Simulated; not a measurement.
# SmNi2Si2, PBE: a self-consistent calculation at fixed positions

Program: an electronic-structure code (development build), plane waves with its own PAW datasets. The cell is strained, with displaced atoms. It was generated, and needn't be a real material.

## Input

Lengths are in Å, energies in eV and positions fractional. Keys for the starting density, mixing and convergence are left out.

```yaml
crystal:
  lattice:
    - [-0.000788, 3.927336, 0.001736]
    - [3.925949, -0.000788, 0.001685]
    - [1.960562, 1.961194, -4.707605]
  atoms:
    - { symbol: Sm, position: [0.018155, 0.96021, 0.966284] }
    - { symbol: Ni, position: [0.804784, 0.231371, 0.493568] }
    - { symbol: Ni, position: [0.228162, 0.758107, 0.512869] }
    - { symbol: Si, position: [0.320489, 0.326575, 0.287126] }
    - { symbol: Si, position: [0.646036, 0.623458, 0.697089] }
kpoints:
  mp_grid: { grid: [5, 5, 4], shift: [0.0, 0.0, 0.5] }
magnetization:
  spin_polarized: true
scf:
  occupations: { method: fermi_dirac }
hamiltonian:
  pseudopotentials: { kind: paw }
  xc: pbe
basis:
  ecutwfc: 420
```

## Result

- Free energy: -21197.3765 eV per cell, -4239.4753 eV per atom (its zero depends on the PAW datasets)
- Energy extrapolated to zero smearing: -21197.2409 eV per cell
- Valence electrons: 60
- k-points at the start of the run: 50
- Spin: collinear
- Total spin moment of the cell: about 5.7 μB

Electrons near each atom are the smooth valence density's integral over a sphere (radii in Å: Sm 1.40, Ni 1.38, Si 1.40). The spheres may overlap, only waves up to 11 Å⁻¹ are summed, and the values aren't ionic charges. The spin moments are the program's own, from other spheres that don't overlap.

| Atom | Electrons | Spin moment, μB |
|---|---|---|
| Sm 1 | 13.88 | 5.35 |
| Ni 2 | 18.57 | 0.01 |
| Ni 3 | 18.50 | 0.00 |
| Si 4 | 4.44 | 0.00 |
| Si 5 | 4.15 | -0.01 |

Long-wave Fourier components of the smooth valence density, as its integral over the cell times exp(-iG·r), in electrons:

| h k l | d, Å | Re | Im |
|---|---|---|---|
| 0 0 1 | 4.709 | -21.4 | 3.14 |
| 1 0 0 | 3.626 | 15.5 | -2.10 |
| 0 1 0 | 3.625 | 10.4 | 2.33 |
| 1 0 1 | 3.624 | 2.67 | 1.29 |
| 0 1 1 | 3.623 | 2.88 | 4.12 |
| 1 -1 0 | 2.777 | -15.4 | 0.47 |
| 1 1 1 | 2.776 | -16.9 | 5.72 |
| 1 0 -1 | 2.453 | 0.31 | -1.52 |
| 0 1 -1 | 2.453 | 7.32 | 0.38 |
| 1 0 2 | 2.451 | 10.4 | 1.89 |
| 0 1 2 | 2.451 | 11.3 | 4.51 |
| 1 1 0 | 2.393 | 29.9 | -0.94 |
| 1 -1 -1 | 2.392 | 27.3 | -6.20 |
| 1 -1 1 | 2.392 | 29.2 | -4.62 |

This state isn't known to be the ground state. An open f shell has many self-consistent states, and a run often ends in a higher one.
